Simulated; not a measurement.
# Sb4Br4S4, PBE: a self-consistent calculation at fixed positions

Program: an electronic-structure code (development build), plane waves with its own PAW datasets. The cell is strained, with displaced atoms. It was generated, and needn't be a real material.

## Input

Lengths are in Å, energies in eV and positions fractional. Keys for the starting density, mixing and convergence are left out.

```yaml
crystal:
  lattice:
    - [8.312656, -0.037411, 0.031992]
    - [-0.044341, 9.749588, -0.008953]
    - [0.015376, -0.003631, 3.892147]
  atoms:
    - { symbol: Sb, position: [0.121699, 0.135991, 0.249473] }
    - { symbol: Sb, position: [0.882384, 0.858814, 0.739609] }
    - { symbol: Sb, position: [0.637053, 0.388224, 0.216926] }
    - { symbol: Sb, position: [0.371041, 0.639591, 0.747773] }
    - { symbol: Br, position: [0.525694, 0.833099, 0.253263] }
    - { symbol: Br, position: [0.47946, 0.168466, 0.763055] }
    - { symbol: Br, position: [0.013443, 0.67002, 0.253049] }
    - { symbol: Br, position: [0.991569, 0.333421, 0.767939] }
    - { symbol: S, position: [0.833337, 0.04752, 0.248626] }
    - { symbol: S, position: [0.141918, 0.969264, 0.732803] }
    - { symbol: S, position: [0.318792, 0.445166, 0.254838] }
    - { symbol: S, position: [0.681721, 0.542881, 0.755784] }
kpoints:
  mp_grid: { grid: [2, 2, 5], shift: [0.0, 0.5, 0.5] }
magnetization:
  spin_polarized: false
scf:
  occupations: { method: fermi_dirac }
  lower_state_search: "off"
hamiltonian:
  pseudopotentials: { kind: paw }
  xc: pbe
basis:
  ecutwfc: 420
```

## Result

- Free energy: -40683.0162 eV per cell, -3390.2514 eV per atom (its zero depends on the PAW datasets)
- Energy extrapolated to zero smearing: -40683.0160 eV per cell
- Valence electrons: 112
- k-points at the start of the run: 10
- Spin: not polarised

Electrons near each atom are the smooth valence density's integral over a sphere (radii in Å: Sb 1.40, Br 1.40, S 1.32). The spheres may overlap, only waves up to 11 Å⁻¹ are summed, and the values aren't ionic charges.

| Atom | Electrons |
|---|---|
| Sb 1 | 12.95 |
| Sb 2 | 12.94 |
| Sb 3 | 12.94 |
| Sb 4 | 12.76 |
| Br 5 | 6.01 |
| Br 6 | 6.00 |
| Br 7 | 6.04 |
| Br 8 | 6.03 |
| S 9 | 5.25 |
| S 10 | 5.44 |
| S 11 | 5.15 |
| S 12 | 5.35 |

Long-wave Fourier components of the smooth valence density, as its integral over the cell times exp(-iG·r), in electrons:

| h k l | d, Å | Re | Im |
|---|---|---|---|
| 0 1 0 | 9.749 | -1.31 | 1.00 |
| 1 0 0 | 8.312 | 3.24 | 0.70 |
| 1 -1 0 | 6.354 | 23.7 | -0.56 |
| 1 1 0 | 6.297 | 20.7 | -2.28 |
| 0 2 0 | 4.875 | 0.22 | -0.21 |
| 1 -2 0 | 4.222 | 23.8 | 2.44 |
| 1 2 0 | 4.188 | -26.3 | 2.86 |
| 2 0 0 | 4.156 | 8.74 | -0.82 |
| 0 0 1 | 3.892 | 1.67 | 0.19 |
| 2 -1 0 | 3.836 | 28.6 | -0.95 |
| 2 1 0 | 3.811 | -19.8 | 1.96 |
| 0 1 -1 | 3.617 | 17.5 | -3.46 |
| 0 1 1 | 3.612 | -22.1 | -2.02 |
| 1 0 1 | 3.535 | -0.84 | 1.72 |

This state isn't known to be the ground state.
